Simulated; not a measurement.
# Al, PBE: a self-consistent calculation at fixed positions

Program: an electronic-structure code (development build), plane waves with its own PAW datasets. The system is an isolated atom, molecule or cluster in a periodic box.

## Input

Lengths are in Å, energies in eV and positions fractional. Keys for the starting density, mixing and convergence are left out.

```yaml
crystal:
  lattice:
    - [8.739131, 0.0, 0.0]
    - [0.0, 7.338895, 0.0]
    - [0.0, 0.0, 5.467273]
  atoms:
    - { symbol: Al, position: [0.232282, 0.267637, 0.975446] }
kpoints:
  mp_grid: { grid: [1, 1, 1], shift: [0.0, 0.0, 0.0] }
magnetization:
  spin_polarized: false
scf:
  occupations: { method: fermi_dirac }
  lower_state_search: "off"
hamiltonian:
  pseudopotentials: { kind: paw }
  xc: pbe
basis:
  ecutwfc: 420
```

## Result

- Free energy: -534.1740 eV per cell, -534.1740 eV per atom (its zero depends on the PAW datasets)
- Energy extrapolated to zero smearing: -534.0633 eV per cell
- Valence electrons: 3
- k-points at the start of the run: 1
- Spin: not polarised

Electrons near each atom are the smooth valence density's integral over a sphere (radii in Å: Al 1.40). The spheres may overlap, only waves up to 11 Å⁻¹ are summed, and the values aren't ionic charges.

| Atom | Electrons |
|---|---|
| Al 1 | 1.51 |

Long-wave Fourier components of the smooth valence density, as its integral over the cell times exp(-iG·r), in electrons:

| h k l | d, Å | Re | Im |
|---|---|---|---|
| 1 0 0 | 8.739 | 0.26 | -2.29 |
| 0 1 0 | 7.339 | -0.24 | -2.15 |
| 1 1 0 | 5.620 | -1.68 | 0.00 |
| 1 -1 0 | 5.620 | 1.64 | 0.37 |
| 0 0 1 | 5.467 | 1.76 | 0.27 |
| 1 0 1 | 4.635 | 0.37 | -1.36 |
| 1 0 -1 | 4.635 | -0.06 | -1.40 |
| 0 1 1 | 4.384 | 0.06 | -1.32 |
| 0 1 -1 | 4.384 | -0.34 | -1.27 |
| 2 0 0 | 4.370 | -1.03 | -0.23 |
| 1 1 1 | 3.919 | -1.03 | -0.16 |
| 1 1 -1 | 3.919 | -1.03 | 0.16 |
| 1 -1 1 | 3.919 | 0.97 | 0.38 |
| 1 -1 -1 | 3.919 | 1.04 | 0.07 |

This state isn't known to be the ground state.
